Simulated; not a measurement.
# Ba2Fe4S6, PBE: a self-consistent calculation at fixed positions

Program: an electronic-structure code (development build), plane waves with its own PAW datasets. The cell matches entry 1527523 of the Crystallography Open Database, at 1.037 times its volume per atom.

## Input

Lengths are in Å, energies in eV and positions fractional. Keys for the starting density, mixing and convergence are left out.

```yaml
crystal:
  lattice:
    - [4.445837, 5.678584, 0.0]
    - [4.445837, -5.678584, 0.0]
    - [0.0, 0.0, -5.3511]
  atoms:
    - { symbol: Ba, position: [0.6859, 0.3141, 0.75] }
    - { symbol: Ba, position: [0.3141, 0.6859, 0.25] }
    - { symbol: Fe, position: [0.8464, 0.8464, 0.0] }
    - { symbol: Fe, position: [0.1536, 0.1536, 0.5] }
    - { symbol: Fe, position: [0.1536, 0.1536, 0.0] }
    - { symbol: Fe, position: [0.8464, 0.8464, 0.5] }
    - { symbol: S, position: [0.5842, 0.8306, 0.75] }
    - { symbol: S, position: [0.4158, 0.1694, 0.25] }
    - { symbol: S, position: [0.8306, 0.5842, 0.25] }
    - { symbol: S, position: [0.1694, 0.4158, 0.75] }
    - { symbol: S, position: [0.1147, 0.8853, 0.75] }
    - { symbol: S, position: [0.8853, 0.1147, 0.25] }
kpoints:
  mp_grid: { grid: [3, 3, 4], shift: [0.5, 0.5, 0.5] }
magnetization:
  spin_polarized: false
scf:
  occupations: { method: fermi_dirac }
  lower_state_search: "off"
hamiltonian:
  pseudopotentials: { kind: paw }
  xc: pbe
basis:
  ecutwfc: 420
```

## Result

- Free energy: -35243.8042 eV per cell, -2936.9837 eV per atom (its zero depends on the PAW datasets)
- Energy extrapolated to zero smearing: -35243.6154 eV per cell
- Valence electrons: 120
- k-points at the start of the run: 8
- Spin: not polarised

Electrons near each atom are the smooth valence density's integral over a sphere (radii in Å: Ba 1.40, Fe 1.40, S 1.32). The spheres may overlap, only waves up to 11 Å⁻¹ are summed, and the values aren't ionic charges.

| Atom | Electrons |
|---|---|
| Ba 1 | 7.30 |
| Ba 2 | 7.30 |
| Fe 3 | 15.88 |
| Fe 4 | 15.88 |
| Fe 5 | 15.88 |
| Fe 6 | 15.88 |
| S 7 | 5.33 |
| S 8 | 5.33 |
| S 9 | 5.33 |
| S 10 | 5.33 |
| S 11 | 5.45 |
| S 12 | 5.45 |

Long-wave Fourier components of the smooth valence density, as its integral over the cell times exp(-iG·r), in electrons:

| h k l | d, Å | Re | Im |
|---|---|---|---|
| 0 1 0 | 7.001 | 31.6 | 0.00 |
| 1 0 0 | 7.001 | 31.6 | 0.00 |
| 1 -1 0 | 5.679 | 49.5 | 0.00 |
| 1 1 0 | 4.446 | -13.8 | 0.00 |
| 0 1 1 | 4.252 | 1.85 | 0.00 |
| 0 1 -1 | 4.252 | -1.85 | 0.00 |
| 1 0 1 | 4.252 | -1.85 | 0.00 |
| 1 0 -1 | 4.252 | 1.85 | 0.00 |
| 1 -1 1 | 3.894 | -0.51 | 0.00 |
| 1 -1 -1 | 3.894 | 0.51 | 0.00 |
| 0 2 0 | 3.501 | -22.7 | 0.00 |
| 2 0 0 | 3.501 | -22.7 | 0.00 |
| 1 -2 0 | 3.483 | 34.9 | 0.00 |
| 2 -1 0 | 3.483 | 34.9 | 0.00 |

This state isn't known to be the ground state.
